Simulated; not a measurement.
# TlBr, r2SCAN: a self-consistent calculation at fixed positions

Program: an electronic-structure code (development build), plane waves with its own PAW datasets. The cell is a known structure type with other elements put in, at an estimated volume. It was generated, and needn't be a real material.

## Input

Lengths are in Å, energies in eV and positions fractional. Keys for the starting density, mixing and convergence are left out.

```yaml
crystal:
  lattice:
    - [3.919139, 0.0, 0.0]
    - [0.0, 3.919139, 0.0]
    - [0.0, 0.0, 3.919139]
  atoms:
    - { symbol: Tl, position: [0.0, 0.0, 0.0] }
    - { symbol: Br, position: [0.5, 0.5, 0.5] }
kpoints:
  mp_grid: { grid: [5, 5, 5], shift: [0.5, 0.5, 0.5] }
magnetization:
  spin_polarized: false
scf:
  occupations: { method: gaussian, width: 0.0228 }
  lower_state_search: "off"
hamiltonian:
  pseudopotentials: { kind: paw }
  xc: r2scan
basis:
  ecutwfc: 500
```

## Result

- Free energy: -14253.3691 eV per cell, -7126.6845 eV per atom (its zero depends on the PAW datasets)
- Energy extrapolated to zero smearing: -14253.3691 eV per cell
- Valence electrons: 20
- k-points at the start of the run: 10
- Spin: not polarised

Electrons near each atom are the smooth valence density's integral over a sphere (radii in Å: Tl 1.40, Br 1.40). The spheres may overlap, only waves up to 11 Å⁻¹ are summed, and the values aren't ionic charges.

| Atom | Electrons |
|---|---|
| Tl 1 | 11.14 |
| Br 2 | 6.08 |

Long-wave Fourier components of the smooth valence density, as its integral over the cell times exp(-iG·r), in electrons:

| h k l | d, Å | Re | Im |
|---|---|---|---|
| 0 0 1 | 3.919 | 4.44 | 0.00 |
| 0 1 0 | 3.919 | 4.44 | 0.00 |
| 1 0 0 | 3.919 | 4.44 | 0.00 |
| 0 1 1 | 2.771 | 8.80 | 0.00 |
| 0 1 -1 | 2.771 | 8.80 | 0.00 |
| 1 0 1 | 2.771 | 8.80 | 0.00 |
| 1 0 -1 | 2.771 | 8.80 | 0.00 |
| 1 1 0 | 2.771 | 8.80 | 0.00 |
| 1 -1 0 | 2.771 | 8.80 | 0.00 |
| 1 1 1 | 2.263 | 3.52 | 0.00 |
| 1 1 -1 | 2.263 | 3.52 | 0.00 |
| 1 -1 1 | 2.263 | 3.52 | 0.00 |
| 1 -1 -1 | 2.263 | 3.52 | 0.00 |
| 0 0 2 | 1.960 | 4.35 | 0.00 |

This state isn't known to be the ground state.
